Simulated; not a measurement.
# Cl6K2Mn, r2SCAN: a self-consistent calculation at fixed positions

Program: an electronic-structure code (development build), plane waves with its own PAW datasets. The cell is a slab in vacuum. It was generated, and needn't be a real material.

## Input

Lengths are in Å, energies in eV and positions fractional. Keys for the starting density, mixing and convergence are left out.

```yaml
crystal:
  lattice:
    - [6.744014, 0.0, 0.0]
    - [3.366359, -5.909074, 0.0]
    - [0.0, 0.0, 19.97634645]
  atoms:
    - { symbol: Cl, position: [0.47736, 0.001395, 0.56393627] }
    - { symbol: Cl, position: [0.005642, 0.472487, 0.56759846] }
    - { symbol: Cl, position: [0.832893, 0.335095, 0.42550323] }
    - { symbol: Cl, position: [0.297204, 0.836074, 0.43138819] }
    - { symbol: Cl, position: [0.320067, 0.319702, 0.4297052] }
    - { symbol: Cl, position: [0.974997, 0.979004, 0.56541048] }
    - { symbol: K, position: [0.457599, 0.477319, 0.57449677] }
    - { symbol: K, position: [0.853655, 0.828346, 0.42559744] }
    - { symbol: Mn, position: [0.154444, 0.161389, 0.50299213] }
kpoints:
  mp_grid: { grid: [3, 3, 1], shift: [0.5, 0.0, 0.0] }
magnetization:
  spin_polarized: true
scf:
  occupations: { method: fermi_dirac }
hamiltonian:
  pseudopotentials: { kind: paw }
  xc: r2scan
efield:
  axis: 3
  dipole_correction: true
basis:
  ecutwfc: 500
```

## Result

- Free energy: -13504.4060 eV per cell, -1500.4896 eV per atom (its zero depends on the PAW datasets)
- Energy extrapolated to zero smearing: -13504.4008 eV per cell
- Valence electrons: 75
- k-points at the start of the run: 5
- Spin: collinear
- Total spin moment of the cell: about 3.0 μB

Electrons near each atom are the smooth valence density's integral over a sphere (radii in Å: Cl 1.28, K 1.40, Mn 1.40). The spheres may overlap, only waves up to 11 Å⁻¹ are summed, and the values aren't ionic charges. The spin moments are the program's own, from other spheres that don't overlap.

| Atom | Electrons | Spin moment, μB |
|---|---|---|
| Cl 1 | 6.23 | -0.01 |
| Cl 2 | 6.24 | -0.01 |
| Cl 3 | 6.16 | -0.07 |
| Cl 4 | 6.19 | -0.06 |
| Cl 5 | 6.17 | -0.08 |
| Cl 6 | 6.18 | -0.06 |
| K 7 | 7.79 | 0.00 |
| K 8 | 7.80 | 0.00 |
| Mn 9 | 14.32 | 3.08 |

Long-wave Fourier components of the smooth valence density, as the integral over the cell of the density times exp(-iG·r), in electrons:

| h k l | d, Å | Re | Im |
|---|---|---|---|
| 0 0 1 | 19.976 | -68.3 | -0.39 |
| 0 0 2 | 9.988 | 50.1 | 0.39 |
| 0 0 3 | 6.659 | -26.4 | 0.21 |
| 0 1 0 | 5.909 | 6.73 | -11.5 |
| 1 0 0 | 5.860 | 9.48 | -13.0 |
| 1 1 0 | 5.855 | -4.53 | -7.46 |
| 0 1 1 | 5.666 | -5.66 | 10.1 |
| 0 1 -1 | 5.666 | -8.06 | 12.5 |
| 1 0 1 | 5.623 | -7.80 | 10.8 |
| 1 0 -1 | 5.623 | -10.5 | 14.8 |
| 1 1 1 | 5.619 | 4.30 | 8.30 |
| 1 1 -1 | 5.619 | 5.02 | 7.38 |
| 0 1 2 | 5.086 | 4.99 | -8.72 |
| 0 1 -2 | 5.086 | 9.40 | -12.7 |

This state isn't known to be the ground state.
